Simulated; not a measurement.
# Se2Ti2, HSE06: a self-consistent calculation at fixed positions

Program: an electronic-structure code (development build), plane waves with its own PAW datasets. The cell is a known structure type with other elements put in, then strained and with its atoms displaced. It was generated, and needn't be a real material.

## Input

Lengths are in Å, energies in eV and positions fractional. Keys for the starting density, mixing and convergence are left out.

```yaml
crystal:
  lattice:
    - [4.40365, -0.007652, 0.008593]
    - [-0.007652, 4.428552, -0.013255]
    - [0.008693, -0.013409, 4.467923]
  atoms:
    - { symbol: Se, position: [0.999314, 0.514564, 0.495334] }
    - { symbol: Se, position: [0.483228, 0.009143, 0.488357] }
    - { symbol: Ti, position: [0.98773, 0.988163, 0.008535], spin: 1.0 }
    - { symbol: Ti, position: [0.500629, 0.506201, 0.989325], spin: -1.0 }
kpoints:
  mp_grid: { grid: [4, 4, 4], shift: [0, 0, 0] }
magnetization:
  spin_polarized: true
scf:
  occupations: { method: fermi_dirac }
hamiltonian:
  pseudopotentials: { kind: paw }
  xc: hse06
basis:
  ecutwfc: 420
```

## Result

- Free energy: -15939.6313 eV per cell, -3984.9078 eV per atom (its zero depends on the PAW datasets)
- Energy extrapolated to zero smearing: -15939.5950 eV per cell
- Valence electrons: 56
- k-points at the start of the run: 36
- Spin: collinear
- Total spin moment of the cell: about 0.0 μB

Electrons near each atom are the smooth valence density's integral over a sphere (radii in Å: Se 1.40, Ti 1.40). The spheres may overlap, only waves up to 11 Å⁻¹ are summed, and the values aren't ionic charges. The spin moments are the program's own, from other spheres that don't overlap.

| Atom | Electrons | Spin moment, μB |
|---|---|---|
| Se 1 | 14.94 | 0.00 |
| Se 2 | 14.94 | 0.00 |
| Ti 3 | 10.52 | 1.49 |
| Ti 4 | 10.53 | -1.49 |

Long-wave Fourier components of the smooth valence density, as its integral over the cell times exp(-iG·r), in electrons:

| h k l | d, Å | Re | Im |
|---|---|---|---|
| 0 0 1 | 4.468 | -8.14 | -1.26 |
| 0 1 0 | 4.428 | 0.01 | 1.51 |
| 1 0 0 | 4.404 | 0.05 | -0.57 |
| 0 1 -1 | 3.155 | 0.00 | 1.94 |
| 1 0 1 | 3.142 | -0.16 | 1.32 |
| 0 1 1 | 3.136 | -0.02 | -0.93 |
| 1 0 -1 | 3.130 | -0.05 | 2.16 |
| 1 -1 0 | 3.128 | -7.22 | -2.62 |
| 1 1 0 | 3.117 | -7.46 | 1.26 |
| 1 -1 1 | 2.571 | 31.8 | 3.79 |
| 1 1 -1 | 2.558 | 31.8 | -0.76 |
| 1 1 1 | 2.555 | 31.9 | 1.38 |
| 1 -1 -1 | 2.554 | 31.9 | 1.65 |
| 0 0 2 | 2.234 | 28.5 | 1.91 |

This state isn't known to be the ground state.
